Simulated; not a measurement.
# Ti4Zn2B4, PBE: a self-consistent calculation at fixed positions

Program: an electronic-structure code (development build), plane waves with its own PAW datasets. The cell is a known structure type with other elements put in, then strained and with its atoms displaced. It was generated, and needn't be a real material.

## Input

Lengths are in Å, energies in eV and positions fractional. Keys for the starting density, mixing and convergence are left out.

```yaml
crystal:
  lattice:
    - [5.937334, 0.007305, -0.017739]
    - [0.007305, 5.877276, 0.001489]
    - [-0.009592, 0.000805, 3.212366]
  atoms:
    - { symbol: Ti, position: [0.155253, 0.693922, 0.499686] }
    - { symbol: Ti, position: [0.312008, 0.174846, 0.495522] }
    - { symbol: Ti, position: [0.817086, 0.297232, 0.49581] }
    - { symbol: Ti, position: [0.694057, 0.856007, 0.507412] }
    - { symbol: Zn, position: [0.986501, 0.009079, 0.998173] }
    - { symbol: Zn, position: [0.509063, 0.499532, 0.948218] }
    - { symbol: B, position: [0.411635, 0.883505, 0.984171] }
    - { symbol: B, position: [0.117655, 0.384845, 0.011171] }
    - { symbol: B, position: [0.623877, 0.110592, 0.000613] }
    - { symbol: B, position: [0.893292, 0.609179, 0.985343] }
kpoints:
  mp_grid: { grid: [3, 3, 6], shift: [0.5, 0.0, 0.0] }
magnetization:
  spin_polarized: false
scf:
  occupations: { method: fermi_dirac }
  lower_state_search: "off"
hamiltonian:
  pseudopotentials: { kind: paw }
  xc: pbe
basis:
  ecutwfc: 420
```

## Result

- Free energy: -17265.0856 eV per cell, -1726.5086 eV per atom (its zero depends on the PAW datasets)
- Energy extrapolated to zero smearing: -17265.0266 eV per cell
- Valence electrons: 84
- k-points at the start of the run: 28
- Spin: not polarised

Electrons near each atom are the smooth valence density's integral over a sphere (radii in Å: Ti 1.40, Zn 1.40, B 1.15). The spheres may overlap, only waves up to 11 Å⁻¹ are summed, and the values aren't ionic charges.

| Atom | Electrons |
|---|---|
| Ti 1 | 11.15 |
| Ti 2 | 11.16 |
| Ti 3 | 11.31 |
| Ti 4 | 11.40 |
| Zn 5 | 12.00 |
| Zn 6 | 11.65 |
| B 7 | 2.93 |
| B 8 | 2.93 |
| B 9 | 3.16 |
| B 10 | 2.93 |

Long-wave Fourier components of the smooth valence density, as its integral over the cell times exp(-iG·r), in electrons:

| h k l | d, Å | Re | Im |
|---|---|---|---|
| 1 0 0 | 5.937 | 2.42 | 2.88 |
| 0 1 0 | 5.877 | 4.48 | -1.92 |
| 1 1 0 | 4.182 | 9.14 | 3.38 |
| 1 -1 0 | 4.172 | 7.60 | 1.19 |
| 0 0 1 | 3.212 | -7.63 | 3.04 |
| 2 0 0 | 2.969 | -0.52 | -0.67 |
| 0 2 0 | 2.939 | 0.13 | -0.36 |
| 1 0 -1 | 2.832 | -0.82 | 3.31 |
| 0 1 1 | 2.819 | -3.45 | -1.92 |
| 1 0 1 | 2.818 | -1.94 | -2.15 |
| 0 1 -1 | 2.818 | -1.80 | 2.63 |
| 2 1 0 | 2.652 | 11.8 | 4.35 |
| 2 -1 0 | 2.647 | -18.1 | 0.07 |
| 1 2 0 | 2.636 | -17.8 | 0.32 |

This state isn't known to be the ground state.
